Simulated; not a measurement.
# Sb4Mn4, RPBE: a self-consistent calculation at fixed positions

Program: an electronic-structure code (development build), plane waves with its own PAW datasets. The cell is a slab in vacuum. It was generated, and needn't be a real material.

## Input

Lengths are in Å, energies in eV and positions fractional. Keys for the starting density, mixing and convergence are left out.

```yaml
crystal:
  lattice:
    - [4.241137, 0.0, 0.0]
    - [0.05774, -5.694574, 0.0]
    - [0.0, 0.0, 23.26979556]
  atoms:
    - { symbol: Sb, position: [0.897523, 0.24767, 0.411882] }
    - { symbol: Sb, position: [0.502284, 0.27616, 0.56971676] }
    - { symbol: Sb, position: [0.39771, 0.743366, 0.36528039] }
    - { symbol: Sb, position: [0.954305, 0.741272, 0.52782492] }
    - { symbol: Mn, position: [0.42474, 0.030754, 0.46996394] }
    - { symbol: Mn, position: [0.93008, 0.987728, 0.63231936] }
    - { symbol: Mn, position: [0.467082, 0.472554, 0.46935297] }
    - { symbol: Mn, position: [0.919369, 0.459381, 0.63471961] }
kpoints:
  mp_grid: { grid: [4, 3, 1], shift: [0.5, 0.0, 0.0] }
magnetization:
  spin_polarized: false
scf:
  occupations: { method: fermi_dirac }
  lower_state_search: "off"
hamiltonian:
  pseudopotentials: { kind: paw }
  xc: rpbe
efield:
  axis: 3
  dipole_correction: true
basis:
  ecutwfc: 420
```

## Result

- Free energy: -41576.9703 eV per cell, -5197.1213 eV per atom (its zero depends on the PAW datasets)
- Energy extrapolated to zero smearing: -41576.5823 eV per cell
- Valence electrons: 120
- k-points at the start of the run: 6
- Spin: not polarised

Electrons near each atom are the smooth valence density's integral over a sphere (radii in Å: Sb 1.40, Mn 1.40). The spheres may overlap, only waves up to 11 Å⁻¹ are summed, and the values aren't ionic charges.

| Atom | Electrons |
|---|---|
| Sb 1 | 12.99 |
| Sb 2 | 13.11 |
| Sb 3 | 12.86 |
| Sb 4 | 12.96 |
| Mn 5 | 14.26 |
| Mn 6 | 13.95 |
| Mn 7 | 14.39 |
| Mn 8 | 14.07 |

Long-wave Fourier components of the smooth valence density, as its integral over the cell times exp(-iG·r), in electrons:

| h k l | d, Å | Re | Im |
|---|---|---|---|
| 0 0 1 | 23.270 | -99.7 | 6.45 |
| 0 0 2 | 11.635 | 51.3 | -6.98 |
| 0 0 3 | 7.757 | -3.75 | 0.00 |
| 0 0 4 | 5.817 | -19.3 | 10.6 |
| 0 1 0 | 5.695 | -2.76 | -7.11 |
| 0 1 1 | 5.531 | 9.04 | 7.07 |
| 0 1 -1 | 5.531 | -4.32 | 8.02 |
| 0 1 2 | 5.115 | -8.19 | -6.40 |
| 0 1 -2 | 5.115 | 5.30 | -8.18 |
| 0 0 5 | 4.654 | 13.6 | -18.1 |
| 0 1 3 | 4.590 | -0.37 | 2.13 |
| 0 1 -3 | 4.590 | 1.58 | 4.64 |
| 1 0 0 | 4.241 | -1.72 | 6.40 |
| 1 0 1 | 4.172 | -5.97 | 15.4 |

This state isn't known to be the ground state.
